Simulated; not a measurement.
# Fe2C2N6, a composed functional: a self-consistent calculation at fixed positions

Program: an electronic-structure code (development build), plane waves with its own PAW datasets. The cell is a known structure type with other elements put in, at an estimated volume. It was generated, and needn't be a real material.

## Input

Lengths are in Å, energies in eV and positions fractional. Keys for the starting density, mixing and convergence are left out.

```yaml
crystal:
  lattice:
    - [2.26658913, 3.9258442, 0.0]
    - [-2.26658913, 3.9258442, 0.0]
    - [-2.26658913, 1.30861144, 4.50073913]
  atoms:
    - { symbol: Fe, position: [0.0, 0.0, 0.0] }
    - { symbol: Fe, position: [0.5, 0.0, 0.5] }
    - { symbol: C, position: [0.25, 0.5, 0.75] }
    - { symbol: C, position: [0.75, 0.5, 0.25] }
    - { symbol: "N", position: [0.528, 0.222, 0.75] }
    - { symbol: "N", position: [0.25, 0.778, 0.75] }
    - { symbol: "N", position: [0.972, 0.5, 0.75] }
    - { symbol: "N", position: [0.472, 0.778, 0.25] }
    - { symbol: "N", position: [0.75, 0.222, 0.25] }
    - { symbol: "N", position: [0.028, 0.5, 0.25] }
kpoints:
  mp_grid: { grid: [5, 5, 4], shift: [0.0, 0.0, 0.0] }
magnetization:
  spin_polarized: false
scf:
  occupations: { method: tetrahedron }
  lower_state_search: "off"
hamiltonian:
  pseudopotentials: { kind: paw }
  xc: { exchange: slater, correlation: lda }
basis:
  ecutwfc: 420
```

## Result

- Free energy: -11564.4614 eV per cell, -1156.4461 eV per atom (its zero depends on the PAW datasets)
- Valence electrons: 70
- k-points at the start of the run: 33
- Spin: not polarised

Electrons near each atom are the smooth valence density's integral over a sphere (radii in Å: Fe 1.40, C 1.06, N 1.02). The spheres may overlap, only waves up to 11 Å⁻¹ are summed, and the values aren't ionic charges.

| Atom | Electrons |
|---|---|
| Fe 1 | 16.47 |
| Fe 2 | 16.47 |
| C 3 | 6.06 |
| C 4 | 6.06 |
| N 5 | 5.25 |
| N 6 | 5.25 |
| N 7 | 5.25 |
| N 8 | 5.25 |
| N 9 | 5.25 |
| N 10 | 5.25 |

Long-wave Fourier components of the smooth valence density, as its integral over the cell times exp(-iG·r), in electrons:

| h k l | d, Å | Re | Im |
|---|---|---|---|
| 1 0 -1 | 3.394 | 14.6 | 0.00 |
| 0 1 0 | 3.394 | 14.6 | 0.00 |
| 1 1 1 | 3.394 | 14.6 | 0.00 |
| 1 0 1 | 2.559 | 27.8 | 0.00 |
| 0 1 2 | 2.559 | 27.8 | 0.00 |
| 1 1 -1 | 2.559 | 27.8 | 0.00 |
| 1 -1 -1 | 2.267 | 15.3 | 0.00 |
| 2 1 0 | 2.267 | 15.3 | 0.00 |
| 1 2 1 | 2.267 | 15.3 | 0.00 |
| 0 0 2 | 2.250 | 0.61 | 0.00 |
| 1 -1 0 | 2.024 | -9.76 | 0.00 |
| 2 1 1 | 2.024 | 9.75 | 0.00 |
| 1 -1 -2 | 2.024 | 9.75 | 0.00 |
| 2 1 -1 | 2.024 | -9.75 | 0.00 |

This state isn't known to be the ground state.
